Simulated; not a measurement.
# V3Rh9, PBEsol: a self-consistent calculation at fixed positions

Program: an electronic-structure code (development build), plane waves with its own PAW datasets. The cell is a slab in vacuum. It was generated, and needn't be a real material.

## Input

Lengths are in Å, energies in eV and positions fractional. Keys for the starting density, mixing and convergence are left out.

```yaml
crystal:
  lattice:
    - [3.861995, 0.0, 0.0]
    - [-0.065577, -3.738989, 0.0]
    - [0.0, 0.0, 26.78145291]
  atoms:
    - { symbol: V, position: [0.993605, 0.030014, 0.32045493] }
    - { symbol: V, position: [0.95458, 0.016839, 0.46234197] }
    - { symbol: V, position: [0.909747, 0.049462, 0.60549773] }
    - { symbol: Rh, position: [0.449164, 0.980213, 0.39367157] }
    - { symbol: Rh, position: [0.412149, 0.018998, 0.53404895] }
    - { symbol: Rh, position: [0.399055, 0.038912, 0.67703928] }
    - { symbol: Rh, position: [0.945176, 0.52491, 0.39336374] }
    - { symbol: Rh, position: [0.95282, 0.510319, 0.52916611] }
    - { symbol: Rh, position: [0.927149, 0.573392, 0.68261617] }
    - { symbol: Rh, position: [0.485016, 0.498115, 0.31738383] }
    - { symbol: Rh, position: [0.471608, 0.492519, 0.46073809] }
    - { symbol: Rh, position: [0.390701, 0.52993, 0.6088371] }
kpoints:
  mp_grid: { grid: [5, 5, 1], shift: [0.0, 0.5, 0.0] }
magnetization:
  spin_polarized: false
scf:
  occupations: { method: fermi_dirac, width: 0.1132 }
  lower_state_search: "off"
hamiltonian:
  pseudopotentials: { kind: paw }
  xc: pbesol
efield:
  axis: 3
  dipole_correction: true
basis:
  ecutwfc: 420
```

## Result

- Free energy: -65702.5479 eV per cell, -5475.2123 eV per atom (its zero depends on the PAW datasets)
- Energy extrapolated to zero smearing: -65702.2577 eV per cell
- Valence electrons: 192
- k-points at the start of the run: 13
- Spin: not polarised

Electrons near each atom are the smooth valence density's integral over a sphere (radii in Å: V 1.40, Rh 1.40). The spheres may overlap, only waves up to 11 Å⁻¹ are summed, and the values aren't ionic charges.

| Atom | Electrons |
|---|---|
| V 1 | 11.98 |
| V 2 | 12.46 |
| V 3 | 12.20 |
| Rh 4 | 16.50 |
| Rh 5 | 16.44 |
| Rh 6 | 16.24 |
| Rh 7 | 16.50 |
| Rh 8 | 16.47 |
| Rh 9 | 16.14 |
| Rh 10 | 16.15 |
| Rh 11 | 16.56 |
| Rh 12 | 16.38 |

Long-wave Fourier components of the smooth valence density, as the integral over the cell of the density times exp(-iG·r), in electrons:

| h k l | d, Å | Re | Im |
|---|---|---|---|
| 0 0 1 | 26.782 | -139 | 0.66 |
| 0 0 2 | 13.391 | 30.4 | 1.18 |
| 0 0 3 | 8.927 | 36.5 | -4.67 |
| 0 0 4 | 6.695 | -25.2 | 6.04 |
| 0 0 5 | 5.356 | -16.0 | -2.66 |
| 0 0 6 | 4.464 | 24.9 | -3.76 |
| 1 0 0 | 3.861 | -5.48 | -7.77 |
| 0 0 7 | 3.826 | 2.47 | 8.62 |
| 1 0 1 | 3.822 | 7.61 | 9.34 |
| 1 0 -1 | 3.822 | 0.03 | 1.92 |
| 0 1 0 | 3.739 | -8.41 | 1.19 |
| 1 0 2 | 3.710 | -6.03 | -3.33 |
| 1 0 -2 | 3.710 | 5.54 | 1.32 |
| 0 1 1 | 3.703 | 3.79 | 2.55 |

This state isn't known to be the ground state.
